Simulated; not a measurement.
# Cs2Zr2Cu2Se6, r2SCAN +U: a self-consistent calculation at fixed positions

Program: an electronic-structure code (development build), plane waves with its own PAW datasets. The cell is strained, with displaced atoms. It was generated, and needn't be a real material.

## Input

Lengths are in Å, energies in eV and positions fractional. Keys for the starting density, mixing and convergence are left out.

```yaml
crystal:
  lattice:
    - [3.960174, -0.090602, -0.029703]
    - [2.163949, -8.225173, -0.053925]
    - [0.077739, -0.050393, -9.899939]
  atoms:
    - { symbol: Cs, position: [0.750351, 0.514377, 0.746317] }
    - { symbol: Cs, position: [0.276699, 0.48753, 0.250468] }
    - { symbol: Zr, position: [0.993077, 0.005744, 0.993748] }
    - { symbol: Zr, position: [0.983226, 0.01303, 0.505536] }
    - { symbol: Cu, position: [0.487776, 0.06343, 0.756583] }
    - { symbol: Cu, position: [0.573574, 0.926856, 0.254409] }
    - { symbol: Se, position: [0.391233, 0.229776, 0.945987] }
    - { symbol: Se, position: [0.620502, 0.789282, 0.446074] }
    - { symbol: Se, position: [0.60773, 0.784449, 0.045765] }
    - { symbol: Se, position: [0.381284, 0.235694, 0.540808] }
    - { symbol: Se, position: [0.036161, 0.882912, 0.749279] }
    - { symbol: Se, position: [0.945799, 0.131047, 0.237778] }
kpoints:
  mp_grid: { grid: [5, 3, 2], shift: [0.5, 0.5, 0.5] }
magnetization:
  spin_polarized: false
scf:
  occupations: { method: fermi_dirac }
  lower_state_search: "off"
hamiltonian:
  pseudopotentials: { kind: paw }
  xc: r2scan
  hubbard:
    projectors: all-electron-ortho-atomic
    sites: [{ species: Cu, l: d, u: 4.48, j: 0.61 }]
basis:
  ecutwfc: 500
```

## Result

- Free energy: -65907.8507 eV per cell, -5492.3209 eV per atom (its zero depends on the PAW datasets)
- Energy extrapolated to zero smearing: -65907.8502 eV per cell
- Valence electrons: 176
- k-points at the start of the run: 15
- Spin: not polarised

Electrons near each atom are the smooth valence density's integral over a sphere (radii in Å: Cs 1.40, Zr 1.40, Cu 1.40, Se 1.40). The spheres may overlap, only waves up to 11 Å⁻¹ are summed, and the values aren't ionic charges.

| Atom | Electrons |
|---|---|
| Cs 1 | 6.71 |
| Cs 2 | 6.71 |
| Zr 3 | 9.92 |
| Zr 4 | 9.86 |
| Cu 5 | 18.77 |
| Cu 6 | 18.79 |
| Se 7 | 15.18 |
| Se 8 | 15.25 |
| Se 9 | 15.17 |
| Se 10 | 15.16 |
| Se 11 | 15.29 |
| Se 12 | 15.19 |

Eigenvalues of the Hubbard occupation matrices (for one spin):

- Cu 5 3d: 0.97 0.98 0.98 0.99 0.99
- Cu 6 3d: 0.96 0.98 0.99 0.99 0.99

Long-wave Fourier components of the smooth valence density, as its integral over the cell times exp(-iG·r), in electrons:

| h k l | d, Å | Re | Im |
|---|---|---|---|
| 0 0 1 | 9.899 | 1.04 | 0.36 |
| 0 1 0 | 8.173 | 71.1 | -1.72 |
| 0 1 1 | 6.332 | 11.8 | 0.74 |
| 0 1 -1 | 6.274 | -9.21 | -1.17 |
| 0 0 2 | 4.949 | -10.4 | 3.00 |
| 0 1 2 | 4.251 | -16.0 | -0.18 |
| 0 1 -2 | 4.216 | -15.0 | -3.84 |
| 0 2 0 | 4.087 | -2.05 | 5.30 |
| 1 1 0 | 3.886 | -33.3 | 8.16 |
| 1 0 0 | 3.807 | -30.1 | 8.50 |
| 0 2 1 | 3.790 | 5.88 | 1.39 |
| 0 2 -1 | 3.765 | -5.72 | -6.43 |
| 1 1 1 | 3.638 | -15.9 | -0.12 |
| 1 1 -1 | 3.597 | 19.2 | -2.77 |

This state isn't known to be the ground state.
